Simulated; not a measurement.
# AgLi2Pb, HSE06: a self-consistent calculation at fixed positions

Program: an electronic-structure code (development build), plane waves with its own PAW datasets. The cell matches entry 1509444 of the Crystallography Open Database, at 1.015 times its volume per atom.

## Input

Lengths are in Å, energies in eV and positions fractional. Keys for the starting density, mixing and convergence are left out.

```yaml
crystal:
  lattice:
    - [0.0, 3.356051, 3.356051]
    - [3.356051, 0.0, 3.356051]
    - [3.356051, 3.356051, 0.0]
  atoms:
    - { symbol: Ag, position: [0.75, 0.75, 0.75] }
    - { symbol: Li, position: [0.25, 0.25, 0.25] }
    - { symbol: Pb, position: [0.0, 0.0, 0.0] }
    - { symbol: Li, position: [0.5, 0.5, 0.5] }
kpoints:
  mp_grid: { grid: [3, 3, 3], shift: [0, 0, 0] }
magnetization:
  spin_polarized: false
scf:
  occupations: { method: fermi_dirac }
hamiltonian:
  pseudopotentials: { kind: paw }
  xc: hse06
basis:
  ecutwfc: 420
```

## Result

The hybrid ran on the mesh above. Its free energy and density were then corrected to a 5×5×5 mesh, by adding the change that a PBE run showed between the two meshes.

- Free energy: -19914.6507 eV per cell, -4978.6627 eV per atom (its zero depends on the PAW datasets)
- Valence electrons: 39
- k-points at the start of the run: 4
- Spin: not polarised

Electrons near each atom are the smooth valence density's integral over a sphere (radii in Å: Ag 1.40, Li 1.40, Pb 1.40). The spheres may overlap, only waves up to 11 Å⁻¹ are summed, and the values aren't ionic charges.

| Atom | Electrons |
|---|---|
| Ag 1 | 18.10 |
| Li 2 | 2.65 |
| Pb 3 | 12.12 |
| Li 4 | 2.58 |

Long-wave Fourier components of the smooth valence density, as the integral over the cell of the density times exp(-iG·r), in electrons:

| h k l | d, Å | Re | Im |
|---|---|---|---|
| 0 0 1 | 3.875 | 7.30 | 12.6 |
| 0 1 0 | 3.875 | 7.30 | 12.6 |
| 1 0 0 | 3.875 | 7.30 | 12.6 |
| 1 1 1 | 3.875 | 7.30 | -12.6 |
| 0 1 1 | 3.356 | -5.27 | 0.00 |
| 1 0 1 | 3.356 | -5.27 | 0.00 |
| 1 1 0 | 3.356 | -5.27 | 0.00 |
| 0 1 -1 | 2.373 | 19.0 | 0.00 |
| 1 0 -1 | 2.373 | 19.0 | 0.00 |
| 1 1 2 | 2.373 | 19.0 | 0.00 |
| 1 2 1 | 2.373 | 19.0 | 0.00 |
| 1 -1 0 | 2.373 | 19.0 | 0.00 |
| 2 1 1 | 2.373 | 19.0 | 0.00 |
| 0 1 2 | 2.024 | 2.83 | -6.99 |

This state isn't known to be the ground state.
